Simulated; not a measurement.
# Se2Bi4O4, r2SCAN: a self-consistent calculation at fixed positions

Program: an electronic-structure code (development build), plane waves with its own PAW datasets. The cell is a slab in vacuum. It was generated, and needn't be a real material.

## Input

Lengths are in Å, energies in eV and positions fractional. Keys for the starting density, mixing and convergence are left out.

```yaml
crystal:
  lattice:
    - [3.968798, 0.0, 0.0]
    - [1.914723, -6.616832, 0.0]
    - [0.0, 0.0, 16.231398]
  atoms:
    - { symbol: Se, position: [0.884867, 0.136701, 0.210182] }
    - { symbol: Se, position: [0.862689, 0.33946, 0.431448] }
    - { symbol: Bi, position: [0.357703, 0.343816, 0.052423] }
    - { symbol: Bi, position: [0.190988, 0.529115, 0.264538] }
    - { symbol: Bi, position: [0.617693, 0.796369, 0.114438] }
    - { symbol: Bi, position: [0.546863, 0.95533, 0.329901] }
    - { symbol: O, position: [0.407364, 0.123547, 0.185138] }
    - { symbol: O, position: [0.310845, 0.307848, 0.429057] }
    - { symbol: O, position: [0.013217, 0.05347, 0.069462] }
    - { symbol: O, position: [0.881509, 0.229568, 0.310256] }
kpoints:
  mp_grid: { grid: [5, 3, 1], shift: [0.5, 0.5, 0.0] }
magnetization:
  spin_polarized: false
scf:
  occupations: { method: fermi_dirac, width: 0.0235 }
  lower_state_search: "off"
hamiltonian:
  pseudopotentials: { kind: paw }
  xc: r2scan
basis:
  ecutwfc: 500
```

## Result

- Free energy: -62861.2964 eV per cell, -6286.1296 eV per atom (its zero depends on the PAW datasets)
- Energy extrapolated to zero smearing: -62861.2881 eV per cell
- Valence electrons: 116
- k-points at the start of the run: 8
- Spin: not polarised

Electrons near each atom are the smooth valence density's integral over a sphere (radii in Å: Se 1.40, Bi 1.40, O 0.95). The spheres may overlap, only waves up to 11 Å⁻¹ are summed, and the values aren't ionic charges.

| Atom | Electrons |
|---|---|
| Se 1 | 15.69 |
| Se 2 | 15.33 |
| Bi 3 | 12.54 |
| Bi 4 | 12.62 |
| Bi 5 | 12.57 |
| Bi 6 | 12.60 |
| O 7 | 5.67 |
| O 8 | 5.69 |
| O 9 | 5.43 |
| O 10 | 5.76 |

Long-wave Fourier components of the smooth valence density, as its integral over the cell times exp(-iG·r), in electrons:

| h k l | d, Å | Re | Im |
|---|---|---|---|
| 0 0 1 | 16.231 | 6.22 | -79.5 |
| 0 0 2 | 8.116 | -12.2 | -3.85 |
| 0 1 0 | 6.617 | 6.14 | -32.4 |
| 0 1 1 | 6.127 | -8.69 | -0.66 |
| 0 1 -1 | 6.127 | 26.2 | 19.0 |
| 0 0 3 | 5.410 | 1.70 | -17.4 |
| 0 1 2 | 5.128 | -3.62 | -16.0 |
| 0 1 -2 | 5.128 | -22.1 | 3.19 |
| 0 1 3 | 4.189 | -9.86 | 6.71 |
| 0 1 -3 | 4.189 | 4.80 | -2.27 |
| 0 0 4 | 4.058 | 0.93 | -2.35 |
| 1 0 0 | 3.812 | 1.00 | 5.77 |
| 1 1 0 | 3.790 | -6.81 | -0.31 |
| 1 0 1 | 3.711 | -2.92 | -9.53 |

This state isn't known to be the ground state.
